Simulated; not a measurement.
# Ba2Dy2Ag2Te6, r2SCAN: a self-consistent calculation at fixed positions

Program: an electronic-structure code (development build), plane waves with its own PAW datasets. The cell is a known structure type with other elements put in, then strained and with its atoms displaced. It was generated, and needn't be a real material.

## Input

Lengths are in Å, energies in eV and positions fractional. Keys for the starting density, mixing and convergence are left out.

```yaml
crystal:
  lattice:
    - [4.49453, 0.000832, -0.000722]
    - [2.245885, -7.452035, -0.000964]
    - [0.001828, -0.00092, -11.353162]
  atoms:
    - { symbol: Ba, position: [0.76073, 0.467948, 0.792244] }
    - { symbol: Ba, position: [0.25833, 0.505272, 0.262806] }
    - { symbol: Dy, position: [0.946158, 0.989902, 0.011235] }
    - { symbol: Dy, position: [0.993247, 0.95826, 0.496602] }
    - { symbol: Ag, position: [0.498665, 0.029824, 0.749381] }
    - { symbol: Ag, position: [0.527779, 0.96318, 0.25577] }
    - { symbol: Te, position: [0.348908, 0.281387, 0.925592] }
    - { symbol: Te, position: [0.621141, 0.724641, 0.446984] }
    - { symbol: Te, position: [0.659628, 0.681199, 0.086627] }
    - { symbol: Te, position: [0.33927, 0.274489, 0.563276] }
    - { symbol: Te, position: [0.102275, 0.825894, 0.770984] }
    - { symbol: Te, position: [0.945771, 0.115085, 0.253032] }
kpoints:
  mp_grid: { grid: [4, 3, 2], shift: [0.5, 0.0, 0.0] }
magnetization:
  spin_polarized: false
scf:
  occupations: { method: fermi_dirac }
  lower_state_search: standard
hamiltonian:
  pseudopotentials: { kind: paw }
  xc: r2scan
basis:
  ecutwfc: 500
```

## Result

- Free energy: -90348.0720 eV per cell, -7529.0060 eV per atom (its zero depends on the PAW datasets)
- Energy extrapolated to zero smearing: -90347.7741 eV per cell
- Valence electrons: 194
- k-points at the start of the run: 12
- Spin: not polarised

Electrons near each atom are the smooth valence density's integral over a sphere (radii in Å: Ba 1.40, Dy 1.40, Ag 1.40, Te 1.40). The spheres may overlap, only waves up to 11 Å⁻¹ are summed, and the values aren't ionic charges.

| Atom | Electrons |
|---|---|
| Ba 1 | 7.40 |
| Ba 2 | 7.35 |
| Dy 3 | 17.75 |
| Dy 4 | 17.79 |
| Ag 5 | 18.14 |
| Ag 6 | 18.31 |
| Te 7 | 14.31 |
| Te 8 | 14.30 |
| Te 9 | 14.23 |
| Te 10 | 14.14 |
| Te 11 | 14.26 |
| Te 12 | 14.42 |

Long-wave Fourier components of the smooth valence density, as its integral over the cell times exp(-iG·r), in electrons:

| h k l | d, Å | Re | Im |
|---|---|---|---|
| 0 0 1 | 11.353 | 0.75 | -2.22 |
| 0 1 0 | 7.452 | 58.1 | 7.45 |
| 0 1 1 | 6.231 | 5.83 | -7.24 |
| 0 1 -1 | 6.230 | -14.3 | -0.31 |
| 0 0 2 | 5.677 | -4.58 | 5.70 |
| 0 1 2 | 4.516 | -9.62 | 2.02 |
| 0 1 -2 | 4.515 | -11.9 | 1.53 |
| 1 0 0 | 4.304 | -8.27 | 3.60 |
| 1 1 0 | 4.303 | -9.17 | 9.92 |
| 1 0 1 | 4.024 | 22.9 | 4.33 |
| 1 1 1 | 4.024 | -14.2 | -1.22 |
| 1 0 -1 | 4.024 | -16.6 | 8.59 |
| 1 1 -1 | 4.023 | 20.7 | 4.50 |
| 0 0 3 | 3.784 | -13.7 | -1.13 |

This state isn't known to be the ground state.
